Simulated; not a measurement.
# I6P4, PBE: a self-consistent calculation at fixed positions

Program: an electronic-structure code (development build), plane waves with its own PAW datasets. The cell is a known structure type with other elements put in, at an estimated volume. It was generated, and needn't be a real material.

## Input

Lengths are in Å, energies in eV and positions fractional. Keys for the starting density, mixing and convergence are left out.

```yaml
crystal:
  lattice:
    - [6.989023, 0.0, 0.0]
    - [0.0, 6.989023, 0.0]
    - [0.0, 0.0, 6.989023]
  atoms:
    - { symbol: I, position: [0.0, 0.5, 0.5] }
    - { symbol: I, position: [0.0, 0.5, 0.0] }
    - { symbol: I, position: [0.5, 0.0, 0.5] }
    - { symbol: I, position: [0.0, 0.0, 0.5] }
    - { symbol: I, position: [0.5, 0.0, 0.0] }
    - { symbol: I, position: [0.5, 0.5, 0.0] }
    - { symbol: P, position: [0.25, 0.25, 0.25] }
    - { symbol: P, position: [0.25, 0.75, 0.75] }
    - { symbol: P, position: [0.75, 0.75, 0.25] }
    - { symbol: P, position: [0.75, 0.25, 0.75] }
kpoints:
  mp_grid: { grid: [3, 3, 3], shift: [0.0, 0.0, 0.0] }
magnetization:
  spin_polarized: false
scf:
  occupations: { method: fermi_dirac }
  lower_state_search: "off"
hamiltonian:
  pseudopotentials: { kind: paw }
  xc: pbe
basis:
  ecutwfc: 420
```

## Result

- Free energy: -48092.0202 eV per cell, -4809.2020 eV per atom (its zero depends on the PAW datasets)
- Energy extrapolated to zero smearing: -48091.9346 eV per cell
- Valence electrons: 122
- k-points at the start of the run: 4
- Spin: not polarised

Electrons near each atom are the smooth valence density's integral over a sphere (radii in Å: I 1.40, P 1.39). The spheres may overlap, only waves up to 11 Å⁻¹ are summed, and the values aren't ionic charges.

| Atom | Electrons |
|---|---|
| I 1 | 14.99 |
| I 2 | 14.99 |
| I 3 | 14.99 |
| I 4 | 14.99 |
| I 5 | 14.99 |
| I 6 | 14.99 |
| P 7 | 3.92 |
| P 8 | 3.92 |
| P 9 | 3.92 |
| P 10 | 3.92 |

Long-wave Fourier components of the smooth valence density, as its integral over the cell times exp(-iG·r), in electrons:

| h k l | d, Å | Re | Im |
|---|---|---|---|
| 0 1 1 | 4.942 | -27.2 | 0.00 |
| 0 1 -1 | 4.942 | -27.2 | 0.00 |
| 1 0 1 | 4.942 | -27.2 | 0.00 |
| 1 0 -1 | 4.942 | -27.2 | 0.00 |
| 1 1 0 | 4.942 | -27.2 | 0.00 |
| 1 -1 0 | 4.942 | -27.2 | 0.00 |
| 1 1 1 | 4.035 | 0.00 | 10.9 |
| 1 1 -1 | 4.035 | 0.00 | -10.9 |
| 1 -1 1 | 4.035 | 0.00 | -10.9 |
| 1 -1 -1 | 4.035 | 0.00 | 10.9 |
| 0 0 2 | 3.494 | 59.2 | 0.00 |
| 0 2 0 | 3.494 | 59.2 | 0.00 |
| 2 0 0 | 3.494 | 59.2 | 0.00 |
| 1 2 1 | 2.853 | -19.3 | 0.00 |

This state isn't known to be the ground state.
